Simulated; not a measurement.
# Ni4La2, PBE +U with spin-orbit coupling: a self-consistent calculation at fixed positions

Program: an electronic-structure code (development build), plane waves with its own PAW datasets. The cell is a known structure type with other elements put in, at an estimated volume. It was generated, and needn't be a real material.

## Input

Lengths are in Å, energies in eV and positions fractional. Keys for the starting density, mixing and convergence are left out.

```yaml
crystal:
  lattice:
    - [0.0, 3.806837, 3.806837]
    - [3.806837, 0.0, 3.806837]
    - [3.806837, 3.806837, 0.0]
  atoms:
    - { symbol: Ni, position: [0.625, 0.625, 0.625], spin: 2, spin_axis: [0.62685, -0.66519, -0.40569] }
    - { symbol: Ni, position: [0.125, 0.625, 0.625], spin: 2, spin_axis: [0.62685, -0.66519, -0.40569] }
    - { symbol: Ni, position: [0.625, 0.625, 0.125], spin: 2, spin_axis: [0.62685, -0.66519, -0.40569] }
    - { symbol: Ni, position: [0.625, 0.125, 0.625], spin: 2, spin_axis: [0.62685, -0.66519, -0.40569] }
    - { symbol: La, position: [0.0, 0.0, 0.0] }
    - { symbol: La, position: [0.25, 0.25, 0.25] }
kpoints:
  mp_grid: { grid: [4, 4, 4], shift: [0.0, 0.0, 0.0] }
magnetization:
  noncollinear: true
  spin_orbit: true
scf:
  occupations: { method: fermi_dirac }
hamiltonian:
  pseudopotentials: { kind: paw_fr }
  xc: pbe
  hubbard:
    sites: [{ species: Ni, l: d, u_eff: 4.57 }]
    projectors: all-electron-ortho-atomic
basis:
  ecutwfc: 420
```

## Result

- Free energy: -35863.9922 eV per cell, -5977.3320 eV per atom (its zero depends on the PAW datasets)
- Energy extrapolated to zero smearing: -35863.9344 eV per cell
- Valence electrons: 94
- k-points at the start of the run: 36
- Spin: spinor wavefunctions, with every site's spin moment under 0.01 μB

Electrons near each atom are the smooth valence density's integral over a sphere (radii in Å: Ni 1.38, La 1.40). The spheres may overlap, only waves up to 11 Å⁻¹ are summed, and the values aren't ionic charges.

| Atom | Electrons |
|---|---|
| Ni 1 | 17.57 |
| Ni 2 | 17.57 |
| Ni 3 | 17.57 |
| Ni 4 | 17.57 |
| La 5 | 8.37 |
| La 6 | 8.37 |

Eigenvalues of the Hubbard occupation matrices (spin and orbital together):

- Ni 1 3d: 0.87 0.87 0.87 0.87 0.91 0.91 0.92 0.92 0.93 0.93
- Ni 2 3d: 0.87 0.87 0.87 0.87 0.91 0.91 0.92 0.92 0.93 0.93
- Ni 3 3d: 0.87 0.87 0.87 0.87 0.91 0.91 0.92 0.92 0.93 0.93
- Ni 4 3d: 0.87 0.87 0.87 0.87 0.91 0.91 0.92 0.92 0.93 0.93

Long-wave Fourier components of the smooth valence density, as its integral over the cell times exp(-iG·r), in electrons:

| h k l | d, Å | Re | Im |
|---|---|---|---|
| 0 0 1 | 4.396 | -15.7 | 15.7 |
| 0 1 0 | 4.396 | -15.7 | 15.7 |
| 1 0 0 | 4.396 | -15.7 | 15.7 |
| 1 1 1 | 4.396 | -15.7 | -15.7 |
| 0 1 -1 | 2.692 | 6.44 | 0.00 |
| 1 0 -1 | 2.692 | 6.44 | 0.00 |
| 1 1 2 | 2.692 | 6.44 | 0.00 |
| 1 -1 0 | 2.692 | 6.44 | 0.00 |
| 1 2 1 | 2.692 | 6.44 | 0.00 |
| 2 1 1 | 2.692 | 6.44 | 0.00 |
| 0 1 2 | 2.296 | 18.8 | 18.8 |
| 0 2 1 | 2.296 | 18.8 | 18.8 |
| 1 0 2 | 2.296 | 18.8 | 18.8 |
| 1 1 -1 | 2.296 | 18.8 | -18.8 |

This state isn't known to be the ground state.
